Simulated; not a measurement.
# CaSn2O6, PBE: a self-consistent calculation at fixed positions

Program: an electronic-structure code (development build), plane waves with its own PAW datasets. The cell is a known structure type with other elements put in, at an estimated volume. It was generated, and needn't be a real material.

## Input

Lengths are in Å, energies in eV and positions fractional. Keys for the starting density, mixing and convergence are left out.

```yaml
crystal:
  lattice:
    - [5.153469, 0.0, 0.0]
    - [-2.576735, 4.463039, 0.0]
    - [0.0, 0.0, 4.938696]
  atoms:
    - { symbol: Ca, position: [0.0, 0.0, 0.0] }
    - { symbol: Sn, position: [0.33333, 0.66667, 0.5] }
    - { symbol: Sn, position: [0.66667, 0.33333, 0.5] }
    - { symbol: O, position: [0.373, 0.0, 0.2899] }
    - { symbol: O, position: [0.0, 0.373, 0.2899] }
    - { symbol: O, position: [0.627, 0.627, 0.2899] }
    - { symbol: O, position: [0.0, 0.627, 0.7101] }
    - { symbol: O, position: [0.627, 0.0, 0.7101] }
    - { symbol: O, position: [0.373, 0.373, 0.7101] }
kpoints:
  mp_grid: { grid: [4, 4, 4], shift: [0.0, 0.0, 0.5] }
magnetization:
  spin_polarized: false
scf:
  occupations: { method: fermi_dirac, width: 0.0245 }
  lower_state_search: "off"
hamiltonian:
  pseudopotentials: { kind: paw }
  xc: pbe
basis:
  ecutwfc: 420
```

## Result

- Free energy: -17265.5150 eV per cell, -1918.3906 eV per atom (its zero depends on the PAW datasets)
- Energy extrapolated to zero smearing: -17265.4946 eV per cell
- Valence electrons: 74
- k-points at the start of the run: 10
- Spin: not polarised

Electrons near each atom are the smooth valence density's integral over a sphere (radii in Å: Ca 1.40, Sn 1.40, O 0.95). The spheres may overlap, only waves up to 11 Å⁻¹ are summed, and the values aren't ionic charges.

| Atom | Electrons |
|---|---|
| Ca 1 | 8.48 |
| Sn 2 | 13.79 |
| Sn 3 | 13.79 |
| O 4 | 5.78 |
| O 5 | 5.78 |
| O 6 | 5.78 |
| O 7 | 5.78 |
| O 8 | 5.78 |
| O 9 | 5.78 |

Long-wave Fourier components of the smooth valence density, as its integral over the cell times exp(-iG·r), in electrons:

| h k l | d, Å | Re | Im |
|---|---|---|---|
| 0 0 1 | 4.939 | -22.3 | 0.00 |
| 0 1 0 | 4.463 | -7.33 | 0.00 |
| 1 0 0 | 4.463 | -7.33 | 0.00 |
| 1 -1 0 | 4.463 | -7.33 | 0.00 |
| 0 1 1 | 3.311 | 15.7 | 0.00 |
| 0 1 -1 | 3.311 | 15.7 | 0.00 |
| 1 0 1 | 3.311 | 15.7 | 0.00 |
| 1 0 -1 | 3.311 | 15.7 | 0.00 |
| 1 -1 1 | 3.311 | 15.7 | 0.00 |
| 1 -1 -1 | 3.311 | 15.7 | 0.00 |
| 1 -2 0 | 2.577 | 7.61 | 0.00 |
| 2 -1 0 | 2.577 | 7.61 | 0.00 |
| 1 1 0 | 2.577 | 7.61 | 0.00 |
| 0 0 2 | 2.469 | -2.01 | 0.00 |

This state isn't known to be the ground state.
